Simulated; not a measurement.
# Ca2Mo2O8, PBE: a self-consistent calculation at fixed positions

Program: an electronic-structure code (development build), plane waves with its own PAW datasets. The cell is strained, with displaced atoms. It was generated, and needn't be a real material.

## Input

Lengths are in Å, energies in eV and positions fractional. Keys for the starting density, mixing and convergence are left out.

```yaml
crystal:
  lattice:
    - [-2.715144, 5.45519967, 2.70630377]
    - [2.5602919, -5.40431479, 2.53452326]
    - [2.50560996, 5.30635724, -2.6025255]
  atoms:
    - { symbol: Ca, position: [0.59808635, 0.22448868, 0.83840646] }
    - { symbol: Ca, position: [0.39094535, 0.74278365, 0.12735872] }
    - { symbol: Mo, position: [0.1296146, 0.24107196, 0.37946179] }
    - { symbol: Mo, position: [0.86243245, 0.7370333, 0.62632644] }
    - { symbol: O, position: [0.16329485, 0.0992402, 0.86048716] }
    - { symbol: O, position: [0.75067917, 0.36796436, 0.55434672] }
    - { symbol: O, position: [0.80659591, 0.8893601, 0.1421044] }
    - { symbol: O, position: [0.229112, 0.59120757, 0.43125687] }
    - { symbol: O, position: [0.03034402, 0.31836443, 0.71164477] }
    - { symbol: O, position: [0.40410698, 0.19617868, 0.22721622] }
    - { symbol: O, position: [0.957683, 0.65856359, 0.2665045] }
    - { symbol: O, position: [0.60092468, 0.81471198, 0.77613571] }
kpoints:
  mp_grid: { grid: [4, 5, 4], shift: [0.0, 0.5, 0.0] }
magnetization:
  spin_polarized: false
scf:
  occupations: { method: fermi_dirac }
  lower_state_search: "off"
hamiltonian:
  pseudopotentials: { kind: paw }
  xc: pbe
basis:
  ecutwfc: 420
```

## Result

- Free energy: -18092.9485 eV per cell, -1507.7457 eV per atom (its zero depends on the PAW datasets)
- Energy extrapolated to zero smearing: -18092.9485 eV per cell
- Valence electrons: 96
- k-points at the start of the run: 42
- Spin: not polarised

Electrons near each atom are the smooth valence density's integral over a sphere (radii in Å: Ca 1.40, Mo 1.40, O 0.95). The spheres may overlap, only waves up to 11 Å⁻¹ are summed, and the values aren't ionic charges.

| Atom | Electrons |
|---|---|
| Ca 1 | 8.60 |
| Ca 2 | 8.62 |
| Mo 3 | 14.67 |
| Mo 4 | 14.70 |
| O 5 | 5.99 |
| O 6 | 5.93 |
| O 7 | 5.86 |
| O 8 | 5.92 |
| O 9 | 5.76 |
| O 10 | 5.72 |
| O 11 | 5.65 |
| O 12 | 5.71 |

Long-wave Fourier components of the smooth valence density, as its integral over the cell times exp(-iG·r), in electrons:

| h k l | d, Å | Re | Im |
|---|---|---|---|
| 1 -1 1 | 5.377 | 1.79 | 0.08 |
| 1 0 0 | 4.743 | 9.15 | 1.02 |
| 0 1 -1 | 4.675 | 10.8 | 1.49 |
| 1 -1 0 | 4.646 | 7.30 | 1.21 |
| 0 0 1 | 4.512 | -8.79 | 0.50 |
| 1 0 -1 | 3.718 | 0.15 | -0.19 |
| 0 1 0 | 3.564 | -0.33 | -1.04 |
| 2 -1 0 | 3.119 | 25.5 | -0.68 |
| 0 1 -2 | 3.001 | -27.4 | -1.16 |
| 1 -2 1 | 2.991 | 29.2 | -1.60 |
| 2 -1 1 | 2.984 | -6.98 | 1.04 |
| 2 -2 1 | 2.979 | 6.00 | 0.36 |
| 1 0 1 | 2.951 | -26.5 | -1.05 |
| 1 -2 2 | 2.933 | -6.63 | 0.93 |

This state isn't known to be the ground state.
